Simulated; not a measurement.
# OH2, r2SCANh: a self-consistent calculation at fixed positions

Program: an electronic-structure code (development build), plane waves with its own PAW datasets. The system is an isolated atom, molecule or cluster in a periodic box.

## Input

Lengths are in Å, energies in eV and positions fractional. Keys for the starting density, mixing and convergence are left out.

```yaml
crystal:
  lattice:
    - [10.674842, 0.0, 0.0]
    - [0.0, 11.943905, 0.0]
    - [0.0, 0.0, 11.25509]
  atoms:
    - { symbol: O, position: [0.495389588, 0.506701982, 0.461420417] }
    - { symbol: H, position: [0.513498351, 0.565190083, 0.538579583] }
    - { symbol: H, position: [0.486501649, 0.434809917, 0.494956109] }
kpoints:
  mp_grid: { grid: [1, 1, 1], shift: [0, 0, 0] }
magnetization:
  spin_polarized: false
scf:
  occupations: { method: fermi_dirac, width: 0.0311 }
hamiltonian:
  pseudopotentials: { kind: paw }
  xc: r2scanh
basis:
  ecutwfc: 500
```

## Result

- Free energy: -599.6578 eV per cell, -199.8859 eV per atom (its zero depends on the PAW datasets)
- Valence electrons: 8
- k-points at the start of the run: 1
- Spin: not polarised

Electrons near each atom are the smooth valence density's integral over a sphere (radii in Å: O 0.95, H 0.66). The spheres may overlap, only waves up to 11 Å⁻¹ are summed, and the values aren't ionic charges.

| Atom | Electrons |
|---|---|
| O 1 | 5.86 |
| H 2 | 0.72 |
| H 3 | 1.12 |

Long-wave Fourier components of the smooth valence density, as its integral over the cell times exp(-iG·r), in electrons:

| h k l | d, Å | Re | Im |
|---|---|---|---|
| 0 1 0 | 11.944 | -7.71 | 0.28 |
| 0 0 1 | 11.255 | -7.57 | -1.40 |
| 1 0 0 | 10.675 | -7.72 | -0.18 |
| 0 1 1 | 8.191 | 7.29 | 1.12 |
| 0 1 -1 | 8.191 | 7.28 | -1.63 |
| 1 1 0 | 7.959 | 7.42 | -0.09 |
| 1 -1 0 | 7.959 | 7.46 | 0.45 |
| 1 0 1 | 7.745 | 7.26 | 1.53 |
| 1 0 -1 | 7.745 | 7.36 | -1.18 |
| 1 1 1 | 6.498 | -6.98 | -1.26 |
| 1 1 -1 | 6.498 | -7.06 | 1.41 |
| 1 -1 1 | 6.498 | -7.01 | -1.74 |
| 1 -1 -1 | 6.498 | -7.12 | 0.91 |
| 0 2 0 | 5.972 | 6.90 | -0.52 |

This state isn't known to be the ground state.
